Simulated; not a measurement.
# Hf10Os4, r2SCAN: a self-consistent calculation at fixed positions

Program: an electronic-structure code (development build), plane waves with its own PAW datasets. The cell is a known structure type with other elements put in, at an estimated volume. It was generated, and needn't be a real material.

## Input

Lengths are in Å, energies in eV and positions fractional. Keys for the starting density, mixing and convergence are left out.

```yaml
crystal:
  lattice:
    - [0.0, 5.756334, 0.0]
    - [7.164874, -2.878167, 0.0]
    - [0.838297, 0.0, -6.58957]
  atoms:
    - { symbol: Hf, position: [0.2094, 0.1864, 0.584] }
    - { symbol: Hf, position: [0.023, 0.8136, 0.916] }
    - { symbol: Hf, position: [0.7906, 0.8136, 0.416] }
    - { symbol: Hf, position: [0.977, 0.1864, 0.084] }
    - { symbol: Os, position: [0.3989, 0.22, 0.9239] }
    - { symbol: Os, position: [0.1789, 0.78, 0.5761] }
    - { symbol: Os, position: [0.6011, 0.78, 0.0761] }
    - { symbol: Os, position: [0.8211, 0.22, 0.4239] }
    - { symbol: Hf, position: [0.5838, 0.0, 0.75] }
    - { symbol: Hf, position: [0.4162, 0.0, 0.25] }
    - { symbol: Hf, position: [0.7943, 0.4354, 0.6857] }
    - { symbol: Hf, position: [0.3589, 0.5646, 0.8143] }
    - { symbol: Hf, position: [0.2057, 0.5646, 0.3143] }
    - { symbol: Hf, position: [0.6411, 0.4354, 0.1857] }
kpoints:
  mp_grid: { grid: [4, 3, 3], shift: [0.5, 0.0, 0.0] }
magnetization:
  spin_polarized: false
scf:
  occupations: { method: fermi_dirac }
  lower_state_search: "off"
hamiltonian:
  pseudopotentials: { kind: paw }
  xc: r2scan
basis:
  ecutwfc: 500
```

## Result

- Free energy: -202923.9842 eV per cell, -14494.5703 eV per atom (its zero depends on the PAW datasets)
- Energy extrapolated to zero smearing: -202923.7719 eV per cell
- Valence electrons: 324
- k-points at the start of the run: 18
- Spin: not polarised

Electrons near each atom are the smooth valence density's integral over a sphere (radii in Å: Hf 1.40, Os 1.40). The spheres may overlap, only waves up to 11 Å⁻¹ are summed, and the values aren't ionic charges.

| Atom | Electrons |
|---|---|
| Hf 1 | 24.15 |
| Hf 2 | 24.15 |
| Hf 3 | 24.15 |
| Hf 4 | 24.15 |
| Os 5 | 15.45 |
| Os 6 | 15.45 |
| Os 7 | 15.45 |
| Os 8 | 15.45 |
| Hf 9 | 24.31 |
| Hf 10 | 24.31 |
| Hf 11 | 24.14 |
| Hf 12 | 24.15 |
| Hf 13 | 24.14 |
| Hf 14 | 24.15 |

Long-wave Fourier components of the smooth valence density, as its integral over the cell times exp(-iG·r), in electrons:

| h k l | d, Å | Re | Im |
|---|---|---|---|
| 0 1 0 | 7.108 | 7.97 | 0.00 |
| 1 0 0 | 5.335 | -9.07 | 0.00 |
| 1 -1 0 | 5.335 | -9.07 | 0.00 |
| 1 0 1 | 4.246 | -2.91 | 0.00 |
| 1 -1 -1 | 4.246 | 2.91 | 0.00 |
| 1 0 -1 | 4.054 | -25.8 | 0.00 |
| 1 -1 1 | 4.054 | 25.8 | 0.00 |
| 1 1 0 | 3.658 | 0.19 | 0.00 |
| 1 -2 0 | 3.658 | 0.19 | 0.00 |
| 0 2 0 | 3.554 | -1.92 | 0.00 |
| 1 1 1 | 3.340 | 8.51 | 0.00 |
| 1 -2 -1 | 3.340 | -8.51 | 0.00 |
| 0 0 2 | 3.295 | -28.4 | 0.00 |
| 0 1 2 | 3.144 | -19.6 | 0.00 |

This state isn't known to be the ground state.
